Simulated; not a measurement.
# F6ReK2, r2SCAN +U: a self-consistent calculation at fixed positions

Program: an electronic-structure code (development build), plane waves with its own PAW datasets. The cell matches entry 2106284 of the Crystallography Open Database, at 1.016 times its volume per atom.

## Input

Lengths are in Å, energies in eV and positions fractional. Keys for the starting density, mixing and convergence are left out.

```yaml
crystal:
  lattice:
    - [5.91005637, 0.0, 0.0]
    - [-2.95502818, 5.11825559, 0.0]
    - [0.0, 0.0, 4.63535804]
  atoms:
    - { symbol: F, position: [0.1617, 0.8383, 0.7724] }
    - { symbol: F, position: [0.1617, 0.3234, 0.7724] }
    - { symbol: F, position: [0.6766, 0.8383, 0.7724] }
    - { symbol: F, position: [0.8383, 0.1617, 0.2276] }
    - { symbol: F, position: [0.3234, 0.1617, 0.2276] }
    - { symbol: F, position: [0.8383, 0.6766, 0.2276] }
    - { symbol: Re, position: [0.0, 0.0, 0.0] }
    - { symbol: K, position: [0.3333, 0.6667, 0.3007] }
    - { symbol: K, position: [0.6667, 0.3333, 0.6993] }
kpoints:
  mp_grid: { grid: [4, 4, 4], shift: [0.0, 0.0, 0.0] }
magnetization:
  spin_polarized: false
scf:
  occupations: { method: cold, width: 0.1782 }
  lower_state_search: "off"
hamiltonian:
  pseudopotentials: { kind: paw }
  xc: r2scan
  hubbard:
    projectors: all-electron-ortho-atomic
    sites: [{ species: Re, l: d, u_eff: 1.54 }]
basis:
  ecutwfc: 500
```

## Result

- Free energy: -18828.3616 eV per cell, -2092.0402 eV per atom (its zero depends on the PAW datasets)
- Energy extrapolated to zero smearing: -18828.3464 eV per cell
- Valence electrons: 75
- k-points at the start of the run: 24
- Spin: not polarised

Electrons near each atom are the smooth valence density's integral over a sphere (radii in Å: F 0.96, Re 1.40, K 1.40). The spheres may overlap, only waves up to 11 Å⁻¹ are summed, and the values aren't ionic charges.

| Atom | Electrons |
|---|---|
| F 1 | 6.75 |
| F 2 | 6.75 |
| F 3 | 6.75 |
| F 4 | 6.75 |
| F 5 | 6.75 |
| F 6 | 6.75 |
| Re 7 | 14.08 |
| K 8 | 7.80 |
| K 9 | 7.80 |

Eigenvalues of the Hubbard occupation matrices (for one spin):

- Re 7 5d: 0.21 0.29 0.29 0.80 0.81

Long-wave Fourier components of the smooth valence density, as its integral over the cell times exp(-iG·r), in electrons:

| h k l | d, Å | Re | Im |
|---|---|---|---|
| 1 -1 0 | 5.118 | 12.5 | 0.00 |
| 1 0 0 | 5.118 | 12.5 | 0.00 |
| 0 1 0 | 5.118 | 12.5 | 0.00 |
| 0 0 1 | 4.635 | 12.3 | 0.00 |
| 1 -1 1 | 3.436 | 11.8 | 0.00 |
| 1 -1 -1 | 3.436 | 12.0 | 0.00 |
| 1 0 1 | 3.436 | 11.9 | 0.00 |
| 1 0 -1 | 3.436 | 11.8 | 0.00 |
| 0 1 1 | 3.436 | 11.8 | 0.00 |
| 0 1 -1 | 3.436 | 11.9 | 0.00 |
| 2 -1 0 | 2.955 | 6.93 | 0.00 |
| 1 -2 0 | 2.955 | 6.93 | 0.00 |
| 1 1 0 | 2.955 | 6.93 | 0.00 |
| 2 -2 0 | 2.559 | -12.6 | 0.00 |

A later search on this cell and these settings reached a state 5.6 meV per atom lower, so the state above isn't the ground state.
